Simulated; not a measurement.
# Li6Nd2Sr4, r2SCAN: a self-consistent calculation at fixed positions

Program: an electronic-structure code (development build), plane waves with its own PAW datasets. The cell is a known structure type with other elements put in, at an estimated volume. It was generated, and needn't be a real material.

## Input

Lengths are in Å, energies in eV and positions fractional. Keys for the starting density, mixing and convergence are left out.

```yaml
crystal:
  lattice:
    - [0.0, 8.0609001, 0.0]
    - [4.65396411, 0.0, 0.0]
    - [0.0, 0.0, 7.41302393]
  atoms:
    - { symbol: Li, position: [0.33335, 0.99995, 0.641], spin: 0.0 }
    - { symbol: Li, position: [0.83335, 0.49995, 0.641], spin: 0.0 }
    - { symbol: Li, position: [0.16665, 0.50005, 0.359], spin: 0.0 }
    - { symbol: Li, position: [0.66665, 5.0e-05, 0.359], spin: 0.0 }
    - { symbol: Li, position: [0.0, 0.0, 0.5], spin: 0.0 }
    - { symbol: Li, position: [0.5, 0.5, 0.5], spin: 0.0 }
    - { symbol: Nd, position: [0.0, 0.0, 0.0], spin: 3.0 }
    - { symbol: Nd, position: [0.5, 0.5, 0.0], spin: -3.0 }
    - { symbol: Sr, position: [0.33335, 0.99995, 0.25062], spin: 0.0 }
    - { symbol: Sr, position: [0.83335, 0.49995, 0.25062], spin: 0.0 }
    - { symbol: Sr, position: [0.16665, 0.50005, 0.74938], spin: 0.0 }
    - { symbol: Sr, position: [0.66665, 5.0e-05, 0.74938], spin: 0.0 }
kpoints:
  mp_grid: { grid: [3, 4, 3], shift: [0.5, 0.5, 0.0] }
magnetization:
  spin_polarized: true
scf:
  occupations: { method: fermi_dirac }
hamiltonian:
  pseudopotentials: { kind: paw }
  xc: r2scan
basis:
  ecutwfc: 500
```

## Result

- Free energy: -30135.6341 eV per cell, -2511.3028 eV per atom (its zero depends on the PAW datasets)
- Energy extrapolated to zero smearing: -30135.4322 eV per cell
- Valence electrons: 86
- k-points at the start of the run: 18
- Spin: collinear
- Total spin moment of the cell: about 0.0 μB

Electrons near each atom are the smooth valence density's integral over a sphere (radii in Å: Li 1.40, Nd 1.40, Sr 1.40). The spheres may overlap, only waves up to 11 Å⁻¹ are summed, and the values aren't ionic charges. The spin moments are the program's own, from other spheres that don't overlap.

| Atom | Electrons | Spin moment, μB |
|---|---|---|
| Li 1 | 2.79 | -0.05 |
| Li 2 | 2.79 | 0.05 |
| Li 3 | 2.79 | 0.05 |
| Li 4 | 2.79 | -0.05 |
| Li 5 | 2.78 | -0.02 |
| Li 6 | 2.78 | 0.02 |
| Nd 7 | 11.70 | 3.79 |
| Nd 8 | 11.70 | -3.79 |
| Sr 9 | 8.18 | -0.02 |
| Sr 10 | 8.18 | 0.02 |
| Sr 11 | 8.18 | 0.02 |
| Sr 12 | 8.18 | -0.02 |

Long-wave Fourier components of the smooth valence density, as its integral over the cell times exp(-iG·r), in electrons:

| h k l | d, Å | Re | Im |
|---|---|---|---|
| 0 0 1 | 7.413 | 11.8 | 0.00 |
| 1 1 0 | 4.030 | 5.53 | 0.00 |
| 1 -1 0 | 4.030 | 5.52 | 0.00 |
| 2 0 0 | 4.030 | 5.53 | 0.00 |
| 0 0 2 | 3.707 | -3.67 | 0.00 |
| 1 1 1 | 3.541 | 0.80 | 0.00 |
| 1 1 -1 | 3.541 | 27.4 | 0.00 |
| 1 -1 1 | 3.541 | 0.81 | 0.00 |
| 1 -1 -1 | 3.541 | 27.4 | 0.00 |
| 2 0 1 | 3.541 | 27.4 | 0.00 |
| 2 0 -1 | 3.541 | 0.77 | 0.00 |
| 1 1 2 | 2.728 | 18.4 | 0.00 |
| 1 1 -2 | 2.728 | 29.3 | 0.00 |
| 1 -1 2 | 2.728 | 18.4 | 0.00 |

This state isn't known to be the ground state. An open f shell has many self-consistent states, and a run often ends in a higher one.
